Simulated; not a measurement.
# Y3Ag3Mg3, a composed functional: a self-consistent calculation at fixed positions

Program: an electronic-structure code (development build), plane waves with its own PAW datasets. The cell is a slab in vacuum. It was generated, and needn't be a real material.

## Input

Lengths are in Å, energies in eV and positions fractional. Keys for the starting density, mixing and convergence are left out.

```yaml
crystal:
  lattice:
    - [7.817123, 0.0, 0.0]
    - [-0.006854, 4.151679, 0.0]
    - [0.0, 0.0, 17.435073]
  atoms:
    - { symbol: "Y", position: [0.965298, 0.505265, 0.326824] }
    - { symbol: "Y", position: [0.880542, 0.494905, 0.099466] }
    - { symbol: "Y", position: [0.364846, 0.510868, 0.172023] }
    - { symbol: Ag, position: [0.054359, 0.006101, 0.20017] }
    - { symbol: Ag, position: [0.557772, 0.991652, 0.075194] }
    - { symbol: Ag, position: [0.555697, 0.478803, 0.323435] }
    - { symbol: Mg, position: [0.313867, 0.025015, 0.324054] }
    - { symbol: Mg, position: [0.678646, 0.992596, 0.232859] }
    - { symbol: Mg, position: [0.172989, 0.97095, 0.046475] }
kpoints:
  mp_grid: { grid: [3, 4, 1], shift: [0.5, 0.5, 0.0] }
magnetization:
  spin_polarized: false
scf:
  occupations: { method: fermi_dirac }
  lower_state_search: "off"
hamiltonian:
  pseudopotentials: { kind: paw }
  xc: { exchange: r2scan, correlation: pbesol }
basis:
  ecutwfc: 500
```

## Result

- Free energy: -40219.2361 eV per cell, -4468.8040 eV per atom (its zero depends on the PAW datasets)
- Energy extrapolated to zero smearing: -40219.1092 eV per cell
- Valence electrons: 120
- k-points at the start of the run: 6
- Spin: not polarised

Electrons near each atom are the smooth valence density's integral over a sphere (radii in Å: Y 1.40, Ag 1.40, Mg 1.40). The spheres may overlap, only waves up to 11 Å⁻¹ are summed, and the values aren't ionic charges.

| Atom | Electrons |
|---|---|
| Y 1 | 8.66 |
| Y 2 | 8.70 |
| Y 3 | 8.73 |
| Ag 4 | 18.18 |
| Ag 5 | 18.04 |
| Ag 6 | 18.11 |
| Mg 7 | 8.87 |
| Mg 8 | 8.94 |
| Mg 9 | 8.83 |

Long-wave Fourier components of the smooth valence density, as the integral over the cell of the density times exp(-iG·r), in electrons:

| h k l | d, Å | Re | Im |
|---|---|---|---|
| 0 0 1 | 17.435 | 29.0 | -89.7 |
| 0 0 2 | 8.717 | -30.0 | -19.9 |
| 1 0 0 | 7.817 | -10.1 | -0.59 |
| 1 0 1 | 7.133 | 1.85 | 4.71 |
| 1 0 -1 | 7.133 | 1.33 | -6.98 |
| 1 0 2 | 5.820 | -3.62 | -8.42 |
| 1 0 -2 | 5.820 | -2.58 | 7.39 |
| 0 0 3 | 5.812 | 14.4 | -6.54 |
| 1 0 3 | 4.664 | -16.5 | 10.4 |
| 1 0 -3 | 4.664 | -19.3 | -7.40 |
| 0 0 4 | 4.359 | -7.02 | -31.5 |
| 0 1 0 | 4.152 | 18.4 | -0.75 |
| 0 1 1 | 4.039 | 21.8 | -5.66 |
| 0 1 -1 | 4.039 | 25.5 | 12.4 |

This state isn't known to be the ground state.
